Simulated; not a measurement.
# Na4BiP2, PBEsol: a self-consistent calculation at fixed positions

Program: an electronic-structure code (development build), plane waves with its own PAW datasets. The cell is a known structure type with other elements put in, at an estimated volume. It was generated, and needn't be a real material.

## Input

Lengths are in Å, energies in eV and positions fractional. Keys for the starting density, mixing and convergence are left out.

```yaml
crystal:
  lattice:
    - [5.114101, 0.0, 0.0]
    - [-2.55705, 4.428946, 0.0]
    - [0.0, -2.952627, 8.662038]
  atoms:
    - { symbol: Na, position: [0.2075, 0.415, 0.6225] }
    - { symbol: Na, position: [0.7925, 0.585, 0.3775] }
    - { symbol: Bi, position: [0.0, 0.0, 0.0] }
    - { symbol: P, position: [0.0933, 0.1866, 0.2799] }
    - { symbol: P, position: [0.9067, 0.8134, 0.7201] }
    - { symbol: Na, position: [0.4019, 0.8038, 0.2057] }
    - { symbol: Na, position: [0.5981, 0.1962, 0.7943] }
kpoints:
  mp_grid: { grid: [4, 4, 2], shift: [0.0, 0.0, 0.5] }
magnetization:
  spin_polarized: false
scf:
  occupations: { method: fermi_dirac }
  lower_state_search: "off"
hamiltonian:
  pseudopotentials: { kind: paw }
  xc: pbesol
basis:
  ecutwfc: 420
```

## Result

- Free energy: -19625.7412 eV per cell, -2803.6773 eV per atom (its zero depends on the PAW datasets)
- Energy extrapolated to zero smearing: -19625.6709 eV per cell
- Valence electrons: 61
- k-points at the start of the run: 10
- Spin: not polarised

Electrons near each atom are the smooth valence density's integral over a sphere (radii in Å: Na 1.40, Bi 1.40, P 1.39). The spheres may overlap, only waves up to 11 Å⁻¹ are summed, and the values aren't ionic charges.

| Atom | Electrons |
|---|---|
| Na 1 | 8.25 |
| Na 2 | 8.25 |
| Bi 3 | 13.01 |
| P 4 | 4.40 |
| P 5 | 4.40 |
| Na 6 | 8.24 |
| Na 7 | 8.24 |

Long-wave Fourier components of the smooth valence density, as its integral over the cell times exp(-iG·r), in electrons:

| h k l | d, Å | Re | Im |
|---|---|---|---|
| 0 0 1 | 8.662 | 4.45 | 0.00 |
| 0 1 -1 | 4.366 | 7.80 | 0.00 |
| 1 -1 0 | 4.366 | 7.80 | 0.00 |
| 1 0 0 | 4.366 | 7.80 | 0.00 |
| 0 0 2 | 4.331 | -7.43 | 0.00 |
| 0 1 0 | 4.192 | 4.98 | 0.00 |
| 1 0 -1 | 4.192 | 4.98 | 0.00 |
| 1 -1 1 | 4.192 | 4.98 | 0.00 |
| 1 -1 -1 | 3.659 | 1.58 | 0.00 |
| 0 1 -2 | 3.659 | 1.59 | 0.00 |
| 1 0 1 | 3.659 | 1.58 | 0.00 |
| 0 1 1 | 3.371 | 31.7 | 0.00 |
| 1 0 -2 | 3.371 | 31.7 | 0.00 |
| 1 -1 2 | 3.371 | 31.7 | 0.00 |

This state isn't known to be the ground state.
